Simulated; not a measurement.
# Tl2F6KMo, HSE06: a self-consistent calculation at fixed positions

Program: an electronic-structure code (development build), plane waves with its own PAW datasets. The cell is a known structure type with other elements put in, at an estimated volume. It was generated, and needn't be a real material.

## Input

Lengths are in Å, energies in eV and positions fractional. Keys for the starting density, mixing and convergence are left out.

```yaml
crystal:
  lattice:
    - [0.0, 4.450682, 4.450682]
    - [4.450682, 0.0, 4.450682]
    - [4.450682, 4.450682, 0.0]
  atoms:
    - { symbol: Tl, position: [0.25, 0.25, 0.25] }
    - { symbol: Tl, position: [0.75, 0.75, 0.75] }
    - { symbol: F, position: [0.765, 0.235, 0.235] }
    - { symbol: F, position: [0.235, 0.765, 0.235] }
    - { symbol: F, position: [0.235, 0.765, 0.765] }
    - { symbol: F, position: [0.765, 0.235, 0.765] }
    - { symbol: F, position: [0.235, 0.235, 0.765] }
    - { symbol: F, position: [0.765, 0.765, 0.235] }
    - { symbol: K, position: [0.5, 0.5, 0.5] }
    - { symbol: Mo, position: [0.0, 0.0, 0.0] }
kpoints:
  mp_grid: { grid: [2, 2, 2], shift: [0, 0, 0] }
magnetization:
  spin_polarized: false
scf:
  occupations: { method: fermi_dirac, width: 0.018 }
hamiltonian:
  pseudopotentials: { kind: paw }
  xc: hse06
basis:
  ecutwfc: 420
```

## Result

The hybrid ran on the mesh above. Its free energy and density were then corrected to a 4×4×4 mesh, by adding the change that a PBE run showed between the two meshes.

- Free energy: -34243.0207 eV per cell, -3424.3021 eV per atom (its zero depends on the PAW datasets)
- Valence electrons: 91
- k-points at the start of the run: 3
- Spin: not polarised

Electrons near each atom are the smooth valence density's integral over a sphere (radii in Å: Tl 1.40, F 0.96, K 1.40, Mo 1.40). The spheres may overlap, only waves up to 11 Å⁻¹ are summed, and the values aren't ionic charges.

| Atom | Electrons |
|---|---|
| Tl 1 | 11.08 |
| Tl 2 | 11.08 |
| F 3 | 6.74 |
| F 4 | 6.74 |
| F 5 | 6.74 |
| F 6 | 6.74 |
| F 7 | 6.74 |
| F 8 | 6.74 |
| K 9 | 8.06 |
| Mo 10 | 12.56 |

Long-wave Fourier components of the smooth valence density, as its integral over the cell times exp(-iG·r), in electrons:

| h k l | d, Å | Re | Im |
|---|---|---|---|
| 0 0 1 | 5.139 | 7.47 | 0.00 |
| 0 1 0 | 5.139 | 7.47 | 0.00 |
| 1 0 0 | 5.139 | 7.47 | 0.00 |
| 1 1 1 | 5.139 | 7.47 | 0.00 |
| 0 1 1 | 4.451 | 11.1 | 0.00 |
| 1 0 1 | 4.451 | 11.1 | 0.00 |
| 1 1 0 | 4.451 | 11.1 | 0.00 |
| 0 1 -1 | 3.147 | 16.9 | 0.00 |
| 1 0 -1 | 3.147 | 16.9 | 0.00 |
| 1 1 2 | 3.147 | 16.9 | 0.00 |
| 1 2 1 | 3.147 | 16.9 | 0.00 |
| 1 -1 0 | 3.147 | 16.9 | 0.00 |
| 2 1 1 | 3.147 | 16.9 | 0.00 |
| 0 1 2 | 2.684 | 1.25 | 0.00 |

This state isn't known to be the ground state.
